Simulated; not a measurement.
# Ni2TiSn, PBE: a self-consistent calculation at fixed positions

Program: an electronic-structure code (development build), plane waves with its own PAW datasets. The cell is strained, with displaced atoms. It was generated, and needn't be a real material.

## Input

Lengths are in Å, energies in eV and positions fractional. Keys for the starting density, mixing and convergence are left out.

```yaml
crystal:
  lattice:
    - [0.000529, 3.056549, 3.034592]
    - [3.056408, -0.017737, 3.052858]
    - [3.047462, 3.065869, -0.008791]
  atoms:
    - { symbol: Ni, position: [0.291144, 0.281931, 0.228043] }
    - { symbol: Ni, position: [0.711599, 0.770703, 0.764704] }
    - { symbol: Ti, position: [0.497939, 0.460181, 0.551694] }
    - { symbol: Sn, position: [0.009389, 0.960245, 0.065489] }
kpoints:
  mp_grid: { grid: [5, 5, 5], shift: [0.5, 0.5, 0.5] }
magnetization:
  spin_polarized: false
scf:
  occupations: { method: fermi_dirac }
  lower_state_search: "off"
hamiltonian:
  pseudopotentials: { kind: paw }
  xc: pbe
basis:
  ecutwfc: 420
```

## Result

- Free energy: -20204.6339 eV per cell, -5051.1585 eV per atom (its zero depends on the PAW datasets)
- Energy extrapolated to zero smearing: -20204.5966 eV per cell
- Valence electrons: 62
- k-points at the start of the run: 63
- Spin: not polarised

Electrons near each atom are the smooth valence density's integral over a sphere (radii in Å: Ni 1.38, Ti 1.40, Sn 1.40). The spheres may overlap, only waves up to 11 Å⁻¹ are summed, and the values aren't ionic charges.

| Atom | Electrons |
|---|---|
| Ni 1 | 17.90 |
| Ni 2 | 17.87 |
| Ti 3 | 11.03 |
| Sn 4 | 12.61 |

Long-wave Fourier components of the smooth valence density, as the integral over the cell of the density times exp(-iG·r), in electrons:

| h k l | d, Å | Re | Im |
|---|---|---|---|
| 0 1 0 | 3.547 | 0.03 | 0.42 |
| 0 0 1 | 3.533 | 4.11 | -1.00 |
| 1 1 1 | 3.519 | 5.78 | -2.28 |
| 1 0 0 | 3.519 | -6.20 | -0.59 |
| 1 0 1 | 3.070 | -12.9 | -6.51 |
| 0 1 1 | 3.052 | -11.6 | 2.03 |
| 1 1 0 | 3.048 | -10.8 | 8.13 |
| 0 1 -1 | 2.173 | 30.7 | 2.25 |
| 1 -1 0 | 2.167 | 32.2 | 0.42 |
| 1 1 2 | 2.161 | 31.5 | -8.21 |
| 1 2 1 | 2.160 | 31.6 | -5.65 |
| 2 1 1 | 2.154 | 30.8 | -5.06 |
| 1 0 -1 | 2.153 | 31.0 | 3.05 |
| 1 -1 1 | 1.855 | -2.10 | -1.12 |

This state isn't known to be the ground state. Spin polarisation was switched off, and a magnetic state may lie much lower.
